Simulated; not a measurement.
# B2Np, PBE: a self-consistent calculation at fixed positions

Program: an electronic-structure code (development build), plane waves with its own PAW datasets. The cell matches entry 4027827 of the Crystallography Open Database, at 1.027 times its volume per atom.

## Input

Lengths are in Å, energies in eV and positions fractional. Keys for the starting density, mixing and convergence are left out.

```yaml
crystal:
  lattice:
    - [1.596644, 2.765468, 0.0]
    - [-1.596644, 2.765468, 0.0]
    - [0.0, 0.0, 4.010528]
  atoms:
    - { symbol: B, position: [0.3333, 0.3334, 0.5] }
    - { symbol: B, position: [0.6666, 0.6667, 0.5] }
    - { symbol: Np, position: [0.0, 0.0, 0.0] }
kpoints:
  mp_grid: { grid: [6, 6, 5], shift: [0.0, 0.0, 0.5] }
magnetization:
  spin_polarized: false
scf:
  occupations: { method: fermi_dirac }
  lower_state_search: "off"
hamiltonian:
  pseudopotentials: { kind: paw }
  xc: pbe
basis:
  ecutwfc: 420
```

## Result

- Free energy: -14877.5058 eV per cell, -4959.1686 eV per atom (its zero depends on the PAW datasets)
- Energy extrapolated to zero smearing: -14877.4095 eV per cell
- Valence electrons: 21
- k-points at the start of the run: 39
- Spin: not polarised

Electrons near each atom are the smooth valence density's integral over a sphere (radii in Å: B 1.15, Np 1.40). The spheres may overlap, only waves up to 11 Å⁻¹ are summed, and the values aren't ionic charges.

| Atom | Electrons |
|---|---|
| B 1 | 3.10 |
| B 2 | 3.10 |
| Np 3 | 12.30 |

Long-wave Fourier components of the smooth valence density, as the integral over the cell of the density times exp(-iG·r), in electrons:

| h k l | d, Å | Re | Im |
|---|---|---|---|
| 0 0 1 | 4.011 | 5.21 | 0.00 |
| 0 1 0 | 2.765 | 4.39 | 0.00 |
| 1 0 0 | 2.765 | 4.39 | 0.00 |
| 1 1 0 | 2.765 | 4.39 | 0.00 |
| 0 1 1 | 2.277 | 4.60 | 0.00 |
| 0 1 -1 | 2.277 | 4.60 | 0.00 |
| 1 0 1 | 2.277 | 4.60 | 0.00 |
| 1 0 -1 | 2.277 | 4.60 | 0.00 |
| 1 1 1 | 2.277 | 4.60 | 0.00 |
| 1 1 -1 | 2.277 | 4.60 | 0.00 |
| 0 0 2 | 2.005 | 3.79 | 0.00 |
| 0 1 2 | 1.623 | 1.15 | 0.00 |
| 0 1 -2 | 1.623 | 1.15 | 0.00 |
| 1 0 2 | 1.623 | 1.15 | 0.00 |

This state isn't known to be the ground state.
